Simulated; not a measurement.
# Pt6La2, a composed functional: a self-consistent calculation at fixed positions

Program: an electronic-structure code (development build), plane waves with its own PAW datasets. The cell is strained, with displaced atoms. It was generated, and needn't be a real material.

## Input

Lengths are in Å, energies in eV and positions fractional. Keys for the starting density, mixing and convergence are left out.

```yaml
crystal:
  lattice:
    - [8.412182, -0.02065, -0.005346]
    - [-0.010325, 4.27239, -0.035173]
    - [-0.002673, -0.035173, 4.171884]
  atoms:
    - { symbol: Pt, position: [0.974203, 0.479794, 0.463512] }
    - { symbol: Pt, position: [0.560182, 0.430229, 0.500433] }
    - { symbol: Pt, position: [0.250122, 0.995096, 0.534748] }
    - { symbol: Pt, position: [0.767057, 0.925368, 0.495467] }
    - { symbol: Pt, position: [0.247389, 0.558533, 0.002332] }
    - { symbol: Pt, position: [0.772777, 0.378248, 0.95116] }
    - { symbol: La, position: [0.027821, 0.973986, 0.058127] }
    - { symbol: La, position: [0.485762, 0.05197, 0.970752] }
kpoints:
  mp_grid: { grid: [2, 4, 4], shift: [0.5, 0.5, 0.0] }
magnetization:
  spin_polarized: false
scf:
  occupations: { method: fermi_dirac }
  lower_state_search: "off"
hamiltonian:
  pseudopotentials: { kind: paw }
  xc: { exchange: r2scan, correlation: pbesol }
basis:
  ecutwfc: 500
```

## Result

- Free energy: -87856.2405 eV per cell, -10982.0301 eV per atom (its zero depends on the PAW datasets)
- Energy extrapolated to zero smearing: -87856.1824 eV per cell
- Valence electrons: 130
- k-points at the start of the run: 16
- Spin: not polarised

Electrons near each atom are the smooth valence density's integral over a sphere (radii in Å: Pt 1.40, La 1.40). The spheres may overlap, only waves up to 11 Å⁻¹ are summed, and the values aren't ionic charges.

| Atom | Electrons |
|---|---|
| Pt 1 | 17.17 |
| Pt 2 | 17.16 |
| Pt 3 | 17.12 |
| Pt 4 | 17.13 |
| Pt 5 | 17.10 |
| Pt 6 | 17.18 |
| La 7 | 8.66 |
| La 8 | 8.55 |

Long-wave Fourier components of the smooth valence density, as its integral over the cell times exp(-iG·r), in electrons:

| h k l | d, Å | Re | Im |
|---|---|---|---|
| 1 0 0 | 8.412 | 5.34 | 6.15 |
| 0 1 0 | 4.272 | -10.6 | -6.64 |
| 2 0 0 | 4.206 | -19.1 | 0.29 |
| 0 0 1 | 4.171 | -15.4 | 2.33 |
| 1 -1 0 | 3.816 | -12.5 | -12.2 |
| 1 1 0 | 3.801 | 8.61 | -0.74 |
| 1 0 -1 | 3.739 | 0.58 | -3.65 |
| 1 0 1 | 3.735 | -0.75 | -14.5 |
| 0 1 -1 | 3.010 | -12.8 | -4.80 |
| 2 -1 0 | 3.005 | -11.6 | 10.1 |
| 2 1 0 | 2.990 | -13.8 | -4.37 |
| 2 0 -1 | 2.964 | -9.51 | 11.7 |
| 0 1 1 | 2.960 | -7.57 | -1.57 |
| 2 0 1 | 2.960 | -10.8 | -4.25 |

This state isn't known to be the ground state.
